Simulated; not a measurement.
# Sr2CuO3, PBE: a self-consistent calculation at fixed positions

Program: an electronic-structure code (development build), plane waves with its own PAW datasets. The cell is strained, with displaced atoms. It was generated, and needn't be a real material.

## Input

Lengths are in Å, energies in eV and positions fractional. Keys for the starting density, mixing and convergence are left out.

```yaml
crystal:
  lattice:
    - [0.000137, 0.003081, 3.524163]
    - [-0.003633, -3.873192, -0.003458]
    - [6.371058, 1.940947, -1.760103]
  atoms:
    - { symbol: Sr, position: [0.363989, 0.850197, 0.701398] }
    - { symbol: Sr, position: [0.655304, 0.157412, 0.300742] }
    - { symbol: Cu, position: [0.987989, 0.512168, 0.999901] }
    - { symbol: O, position: [0.161922, 0.658924, 0.309256] }
    - { symbol: O, position: [0.818902, 0.332451, 0.68712] }
    - { symbol: O, position: [0.997929, 0.0055, 0.002551] }
kpoints:
  mp_grid: { grid: [5, 5, 3], shift: [0.0, 0.5, 0.5] }
magnetization:
  spin_polarized: false
scf:
  occupations: { method: methfessel_paxton, width: 0.0329 }
  lower_state_search: "off"
hamiltonian:
  pseudopotentials: { kind: paw }
  xc: pbe
basis:
  ecutwfc: 420
```

## Result

- Free energy: -15420.8533 eV per cell, -2570.1422 eV per atom (its zero depends on the PAW datasets)
- Energy extrapolated to zero smearing: -15420.8533 eV per cell
- Valence electrons: 57
- k-points at the start of the run: 38
- Spin: not polarised

Electrons near each atom are the smooth valence density's integral over a sphere (radii in Å: Sr 1.40, Cu 1.40, O 0.95). The spheres may overlap, only waves up to 11 Å⁻¹ are summed, and the values aren't ionic charges.

| Atom | Electrons |
|---|---|
| Sr 1 | 8.16 |
| Sr 2 | 8.16 |
| Cu 3 | 19.10 |
| O 4 | 5.63 |
| O 5 | 5.64 |
| O 6 | 5.67 |

Long-wave Fourier components of the smooth valence density, as its integral over the cell times exp(-iG·r), in electrons:

| h k l | d, Å | Re | Im |
|---|---|---|---|
| 0 0 1 | 6.369 | 14.1 | -0.10 |
| 0 1 -1 | 3.708 | -9.56 | 0.90 |
| 0 1 0 | 3.704 | -9.18 | 0.71 |
| 1 0 0 | 3.397 | 18.1 | 1.89 |
| 1 0 -1 | 3.397 | 20.2 | 1.92 |
| 0 0 2 | 3.185 | 4.49 | -0.17 |
| 0 1 -2 | 2.864 | -9.48 | 1.21 |
| 0 1 1 | 2.859 | -9.45 | 1.45 |
| 1 0 1 | 2.712 | 17.3 | -0.08 |
| 1 0 -2 | 2.712 | 17.7 | 0.54 |
| 1 -1 0 | 2.609 | -25.2 | -1.85 |
| 1 1 -1 | 2.604 | -25.2 | -0.02 |
| 1 -1 1 | 2.415 | -3.95 | -1.78 |
| 1 -1 -1 | 2.413 | -4.05 | -1.72 |

This state isn't known to be the ground state.
